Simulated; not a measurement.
# Si4Ta4Rh4, a composed functional +U: a self-consistent calculation at fixed positions

Program: an electronic-structure code (development build), plane waves with its own PAW datasets. The cell is strained, with displaced atoms. It was generated, and needn't be a real material.

## Input

Lengths are in Å, energies in eV and positions fractional. Keys for the starting density, mixing and convergence are left out.

```yaml
crystal:
  lattice:
    - [6.2845, -0.122472, -0.046952]
    - [-0.072087, 3.779818, 0.054495]
    - [-0.053826, 0.10614, 7.319561]
  atoms:
    - { symbol: Si, position: [0.791259, 0.244196, 0.622239] }
    - { symbol: Si, position: [0.722852, 0.748098, 0.127888] }
    - { symbol: Si, position: [0.292922, 0.252527, 0.873924] }
    - { symbol: Si, position: [0.218393, 0.756931, 0.354298] }
    - { symbol: Ta, position: [0.009822, 0.279307, 0.159923] }
    - { symbol: Ta, position: [0.480577, 0.757151, 0.656527] }
    - { symbol: Ta, position: [0.544067, 0.246726, 0.30608] }
    - { symbol: Ta, position: [0.982081, 0.72499, 0.817976] }
    - { symbol: Rh, position: [0.169541, 0.264481, 0.576607] }
    - { symbol: Rh, position: [0.366303, 0.757992, 0.077427] }
    - { symbol: Rh, position: [0.655502, 0.231958, 0.951105] }
    - { symbol: Rh, position: [0.814406, 0.756676, 0.42119] }
kpoints:
  mp_grid: { grid: [3, 5, 3], shift: [0.5, 0.5, 0.0] }
magnetization:
  spin_polarized: false
scf:
  occupations: { method: fermi_dirac }
  lower_state_search: "off"
hamiltonian:
  pseudopotentials: { kind: paw }
  xc: { exchange: { rpbe: 0.15, rpw86: 0.85 }, correlation: lda }
  hubbard:
    projectors: all-electron-ortho-atomic
    sites: [{ species: Rh, l: d, u: 4.15, j: 0.72 }]
basis:
  ecutwfc: 420
```

## Result

- Free energy: -68924.3031 eV per cell, -5743.6919 eV per atom (its zero depends on the PAW datasets)
- Energy extrapolated to zero smearing: -68924.2083 eV per cell
- Valence electrons: 136
- k-points at the start of the run: 23
- Spin: not polarised

Electrons near each atom are the smooth valence density's integral over a sphere (radii in Å: Si 1.40, Ta 1.40, Rh 1.40). The spheres may overlap, only waves up to 11 Å⁻¹ are summed, and the values aren't ionic charges.

| Atom | Electrons |
|---|---|
| Si 1 | 4.08 |
| Si 2 | 4.73 |
| Si 3 | 4.15 |
| Si 4 | 4.03 |
| Ta 5 | 11.26 |
| Ta 6 | 11.17 |
| Ta 7 | 11.36 |
| Ta 8 | 11.18 |
| Rh 9 | 16.80 |
| Rh 10 | 17.00 |
| Rh 11 | 16.96 |
| Rh 12 | 16.97 |

Eigenvalues of the Hubbard occupation matrices (for one spin):

- Rh 9 4d: 0.82 0.84 0.86 0.86 0.88
- Rh 10 4d: 0.82 0.83 0.85 0.86 0.90
- Rh 11 4d: 0.82 0.84 0.84 0.86 0.89
- Rh 12 4d: 0.82 0.84 0.85 0.87 0.87

Long-wave Fourier components of the smooth valence density, as the integral over the cell of the density times exp(-iG·r), in electrons:

| h k l | d, Å | Re | Im |
|---|---|---|---|
| 0 0 1 | 7.317 | 1.93 | -3.59 |
| 1 0 0 | 6.281 | -4.84 | 4.20 |
| 1 0 -1 | 4.799 | -15.8 | -2.74 |
| 1 0 1 | 4.733 | -5.17 | 4.81 |
| 0 1 0 | 3.776 | -0.74 | 0.13 |
| 0 0 2 | 3.658 | 12.8 | -6.48 |
| 0 1 1 | 3.396 | -0.72 | -3.41 |
| 0 1 -1 | 3.318 | 2.07 | -2.55 |
| 1 -1 0 | 3.293 | -3.48 | 4.49 |
| 1 1 0 | 3.183 | -5.24 | -0.49 |
| 1 0 -2 | 3.181 | 23.5 | -0.74 |
| 1 0 2 | 3.142 | -30.6 | 4.36 |
| 2 0 0 | 3.140 | 2.33 | -1.58 |
| 1 -1 -1 | 3.039 | -30.1 | -3.42 |

This state isn't known to be the ground state.
